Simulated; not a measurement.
# Ga2Mo6, PBEsol: a self-consistent calculation at fixed positions

Program: an electronic-structure code (development build), plane waves with its own PAW datasets. The cell matches entry 4003977 of the Crystallography Open Database, at 0.990 times its volume per atom.

## Input

Lengths are in Å, energies in eV and positions fractional. Keys for the starting density, mixing and convergence are left out.

```yaml
crystal:
  lattice:
    - [4.92219692, 0.0, 0.0]
    - [0.0, 4.92219692, 0.0]
    - [0.0, 0.0, 4.92219692]
  atoms:
    - { symbol: Ga, position: [0.0, 0.0, 0.0] }
    - { symbol: Ga, position: [0.5, 0.5, 0.5] }
    - { symbol: Mo, position: [0.25, 0.0, 0.5], spin: 2, spin_axis: [0.0, 0.0, 1.0] }
    - { symbol: Mo, position: [0.5, 0.75, 0.0], spin: -2, spin_axis: [0.0, 0.0, 1.0] }
    - { symbol: Mo, position: [0.75, 0.0, 0.5], spin: 2, spin_axis: [0.0, 0.0, 1.0] }
    - { symbol: Mo, position: [0.5, 0.25, 0.0], spin: -2, spin_axis: [0.0, 0.0, 1.0] }
    - { symbol: Mo, position: [0.0, 0.5, 0.75], spin: 2, spin_axis: [0.0, 0.0, 1.0] }
    - { symbol: Mo, position: [0.0, 0.5, 0.25], spin: -2, spin_axis: [0.0, 0.0, 1.0] }
kpoints:
  mp_grid: { grid: [4, 4, 4], shift: [0.5, 0.5, 0.5] }
magnetization:
  noncollinear: true
  spin_orbit: false
scf:
  occupations: { method: cold, width: 0.0154 }
hamiltonian:
  pseudopotentials: { kind: paw }
  xc: pbesol
basis:
  ecutwfc: 420
```

## Result

- Free energy: -36872.9874 eV per cell, -4609.1234 eV per atom (its zero depends on the PAW datasets)
- Energy extrapolated to zero smearing: -36872.9874 eV per cell
- Valence electrons: 110
- k-points at the start of the run: 64 (the crystal's symmetry wasn't imposed)
- Spin: spinor wavefunctions, with every site's spin moment under 0.01 μB

Electrons near each atom are the smooth valence density's integral over a sphere (radii in Å: Ga 1.40, Mo 1.40). The spheres may overlap, only waves up to 11 Å⁻¹ are summed, and the values aren't ionic charges.

| Atom | Electrons |
|---|---|
| Ga 1 | 12.68 |
| Ga 2 | 12.68 |
| Mo 3 | 12.92 |
| Mo 4 | 12.92 |
| Mo 5 | 12.92 |
| Mo 6 | 12.92 |
| Mo 7 | 12.92 |
| Mo 8 | 12.92 |

Long-wave Fourier components of the smooth valence density, as its integral over the cell times exp(-iG·r), in electrons:

| h k l | d, Å | Re | Im |
|---|---|---|---|
| 0 1 1 | 3.481 | 1.86 | 0.00 |
| 0 1 -1 | 3.481 | 1.86 | 0.00 |
| 1 0 1 | 3.481 | 1.86 | 0.00 |
| 1 0 -1 | 3.481 | 1.86 | 0.00 |
| 1 1 0 | 3.481 | 1.86 | 0.00 |
| 1 -1 0 | 3.481 | 1.86 | 0.00 |
| 0 0 2 | 2.461 | 28.2 | 0.00 |
| 0 2 0 | 2.461 | 28.2 | 0.00 |
| 2 0 0 | 2.461 | 28.2 | 0.00 |
| 0 1 2 | 2.201 | 20.3 | 0.00 |
| 0 1 -2 | 2.201 | 20.3 | 0.00 |
| 0 2 1 | 2.201 | -20.3 | 0.00 |
| 0 2 -1 | 2.201 | -20.3 | 0.00 |
| 1 0 2 | 2.201 | -20.3 | 0.00 |

This state isn't known to be the ground state.
